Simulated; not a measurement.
# NGd, B3LYP: a self-consistent calculation at fixed positions

Program: an electronic-structure code (development build), plane waves with its own PAW datasets. The cell is a known structure type with other elements put in, at an estimated volume. It was generated, and needn't be a real material.

## Input

Lengths are in Å, energies in eV and positions fractional. Keys for the starting density, mixing and convergence are left out.

```yaml
crystal:
  lattice:
    - [0.0, 2.516321, 2.516321]
    - [2.516321, 0.0, 2.516321]
    - [2.516321, 2.516321, 0.0]
  atoms:
    - { symbol: "N", position: [0.5, 0.5, 0.5] }
    - { symbol: Gd, position: [0.0, 0.0, 0.0], spin: 7.0 }
kpoints:
  mp_grid: { grid: [4, 4, 4], shift: [0, 0, 0] }
magnetization:
  spin_polarized: true
scf:
  occupations: { method: fermi_dirac }
hamiltonian:
  pseudopotentials: { kind: paw }
  xc: b3lyp
basis:
  ecutwfc: 420
```

## Result

The hybrid ran on the mesh above. Its free energy and density were then corrected to a 6×6×6 mesh, by adding the change that a BLYP run showed between the two meshes.

- Free energy: -9735.2829 eV per cell, -4867.6414 eV per atom (its zero depends on the PAW datasets)
- Valence electrons: 23
- k-points at the start of the run: 8
- Spin: collinear
- Total spin moment of the cell: about 7.0 μB

Electrons near each atom are the smooth valence density's integral over a sphere (radii in Å: N 1.02, Gd 1.40). The spheres may overlap, only waves up to 11 Å⁻¹ are summed, and the values aren't ionic charges. The spin moments are the program's own, from other spheres that don't overlap.

| Atom | Electrons | Spin moment, μB |
|---|---|---|
| N 1 | 4.85 | -0.08 |
| Gd 2 | 15.74 | 6.93 |

Long-wave Fourier components of the smooth valence density, as its integral over the cell times exp(-iG·r), in electrons:

| h k l | d, Å | Re | Im |
|---|---|---|---|
| 0 1 0 | 2.906 | 6.66 | 0.00 |
| 1 0 0 | 2.906 | 6.66 | 0.00 |
| 1 1 1 | 2.906 | 6.66 | 0.00 |
| 0 0 1 | 2.906 | 6.66 | 0.00 |
| 0 1 1 | 2.516 | 11.8 | 0.00 |
| 1 0 1 | 2.516 | 11.8 | 0.00 |
| 1 1 0 | 2.516 | 11.8 | 0.00 |
| 1 2 1 | 1.779 | 6.86 | 0.00 |
| 1 -1 0 | 1.779 | 6.86 | 0.00 |
| 2 1 1 | 1.779 | 6.86 | 0.00 |
| 0 1 -1 | 1.779 | 6.86 | 0.00 |
| 1 0 -1 | 1.779 | 6.86 | 0.00 |
| 1 1 2 | 1.779 | 6.86 | 0.00 |
| 0 2 1 | 1.517 | 2.73 | 0.00 |

This state isn't known to be the ground state.
